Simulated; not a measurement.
# Mg8W4, a composed functional: a self-consistent calculation at fixed positions

Program: an electronic-structure code (development build), plane waves with its own PAW datasets. The cell is a known structure type with other elements put in, at an estimated volume. It was generated, and needn't be a real material.

## Input

Lengths are in Å, energies in eV and positions fractional. Keys for the starting density, mixing and convergence are left out.

```yaml
crystal:
  lattice:
    - [5.775314, 0.0, 0.0]
    - [-2.887657, 5.00157, 0.0]
    - [0.0, 0.0, 9.412353]
  atoms:
    - { symbol: Mg, position: [0.0, 0.0, 0.0] }
    - { symbol: Mg, position: [0.0, 0.0, 0.5] }
    - { symbol: W, position: [0.3333, 0.6667, 0.07] }
    - { symbol: W, position: [0.6666, 0.3333, 0.57] }
    - { symbol: W, position: [0.3333, 0.6667, 0.43] }
    - { symbol: W, position: [0.6667, 0.3334, 0.93] }
    - { symbol: Mg, position: [0.17, 0.34, 0.25] }
    - { symbol: Mg, position: [0.83, 0.17, 0.75] }
    - { symbol: Mg, position: [0.66, 0.83, 0.25] }
    - { symbol: Mg, position: [0.83, 0.66, 0.75] }
    - { symbol: Mg, position: [0.17, 0.83, 0.25] }
    - { symbol: Mg, position: [0.34, 0.17, 0.75] }
kpoints:
  mp_grid: { grid: [4, 4, 2], shift: [0.0, 0.0, 0.5] }
magnetization:
  spin_polarized: false
scf:
  occupations: { method: methfessel_paxton, width: 0.0748 }
  lower_state_search: "off"
hamiltonian:
  pseudopotentials: { kind: paw }
  xc: { exchange: pbe, correlation: pbe }
basis:
  ecutwfc: 420
```

## Result

- Free energy: -56903.5892 eV per cell, -4741.9658 eV per atom (its zero depends on the PAW datasets)
- Energy extrapolated to zero smearing: -56903.5848 eV per cell
- Valence electrons: 136
- k-points at the start of the run: 10
- Spin: not polarised

Electrons near each atom are the smooth valence density's integral over a sphere (radii in Å: Mg 1.40, W 1.40). The spheres may overlap, only waves up to 11 Å⁻¹ are summed, and the values aren't ionic charges.

| Atom | Electrons |
|---|---|
| Mg 1 | 8.93 |
| Mg 2 | 8.93 |
| W 3 | 12.27 |
| W 4 | 12.27 |
| W 5 | 12.27 |
| W 6 | 12.27 |
| Mg 7 | 9.59 |
| Mg 8 | 9.59 |
| Mg 9 | 9.59 |
| Mg 10 | 9.59 |
| Mg 11 | 9.59 |
| Mg 12 | 9.59 |

Long-wave Fourier components of the smooth valence density, as its integral over the cell times exp(-iG·r), in electrons:

| h k l | d, Å | Re | Im |
|---|---|---|---|
| 1 0 0 | 5.002 | 2.43 | 0.00 |
| 0 1 0 | 5.002 | 2.43 | 0.00 |
| 1 -1 0 | 5.002 | 2.42 | -0.01 |
| 0 0 2 | 4.706 | -6.90 | 0.00 |
| 0 1 1 | 4.417 | 30.2 | 0.00 |
| 0 1 -1 | 4.417 | -30.2 | 0.01 |
| 1 0 1 | 4.417 | -30.2 | 0.00 |
| 1 0 -1 | 4.417 | 30.2 | 0.01 |
| 1 -1 1 | 4.417 | 30.2 | 0.00 |
| 1 -1 -1 | 4.417 | -30.2 | 0.00 |
| 0 1 2 | 3.427 | -1.77 | 0.00 |
| 0 1 -2 | 3.427 | -1.77 | 0.01 |
| 1 0 2 | 3.427 | -1.77 | 0.00 |
| 1 0 -2 | 3.427 | -1.77 | -0.01 |

This state isn't known to be the ground state.
